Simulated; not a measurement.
# BLuPt3, PBE: a self-consistent calculation at fixed positions

Program: an electronic-structure code (development build), plane waves with its own PAW datasets. The cell is a known structure type with other elements put in, then strained and with its atoms displaced. It was generated, and needn't be a real material.

## Input

Lengths are in Å, energies in eV and positions fractional. Keys for the starting density, mixing and convergence are left out.

```yaml
crystal:
  lattice:
    - [4.15944, -0.070142, 0.042206]
    - [-0.070142, 4.200011, -0.097864]
    - [0.042206, -0.097864, 4.190442]
  atoms:
    - { symbol: B, position: [0.502191, 0.510566, 0.510749] }
    - { symbol: Lu, position: [0.994933, 0.040588, 0.993717] }
    - { symbol: Pt, position: [0.008193, 0.468536, 0.458193] }
    - { symbol: Pt, position: [0.51043, 0.96268, 0.51052] }
    - { symbol: Pt, position: [0.493976, 0.537037, 0.963294] }
kpoints:
  mp_grid: { grid: [4, 4, 4], shift: [0.0, 0.5, 0.5] }
magnetization:
  spin_polarized: false
scf:
  occupations: { method: fermi_dirac }
  lower_state_search: "off"
hamiltonian:
  pseudopotentials: { kind: paw }
  xc: pbe
basis:
  ecutwfc: 420
```

## Result

- Free energy: -52459.7421 eV per cell, -10491.9484 eV per atom (its zero depends on the PAW datasets)
- Energy extrapolated to zero smearing: -52459.6970 eV per cell
- Valence electrons: 82
- k-points at the start of the run: 32
- Spin: not polarised

Electrons near each atom are the smooth valence density's integral over a sphere (radii in Å: B 1.15, Lu 1.40, Pt 1.40). The spheres may overlap, only waves up to 11 Å⁻¹ are summed, and the values aren't ionic charges.

| Atom | Electrons |
|---|---|
| B 1 | 3.94 |
| Lu 2 | 23.06 |
| Pt 3 | 17.34 |
| Pt 4 | 17.40 |
| Pt 5 | 17.40 |

Long-wave Fourier components of the smooth valence density, as its integral over the cell times exp(-iG·r), in electrons:

| h k l | d, Å | Re | Im |
|---|---|---|---|
| 0 1 0 | 4.195 | 4.03 | -1.30 |
| 0 0 1 | 4.186 | 4.54 | 1.42 |
| 1 0 0 | 4.157 | 4.43 | 0.34 |
| 0 1 -1 | 3.034 | 8.60 | -4.08 |
| 1 -1 0 | 3.002 | 7.39 | 13.8 |
| 1 0 1 | 2.978 | 8.13 | -5.51 |
| 1 0 -1 | 2.922 | 8.30 | 5.34 |
| 1 1 0 | 2.905 | 7.21 | -9.26 |
| 0 1 1 | 2.897 | 6.19 | -0.88 |
| 1 -1 1 | 2.496 | 38.3 | 6.09 |
| 1 1 -1 | 2.408 | 37.8 | -6.34 |
| 1 -1 -1 | 2.388 | 37.1 | -2.34 |
| 1 1 1 | 2.366 | 37.5 | 2.02 |
| 0 2 0 | 2.097 | 30.7 | -3.79 |

This state isn't known to be the ground state.
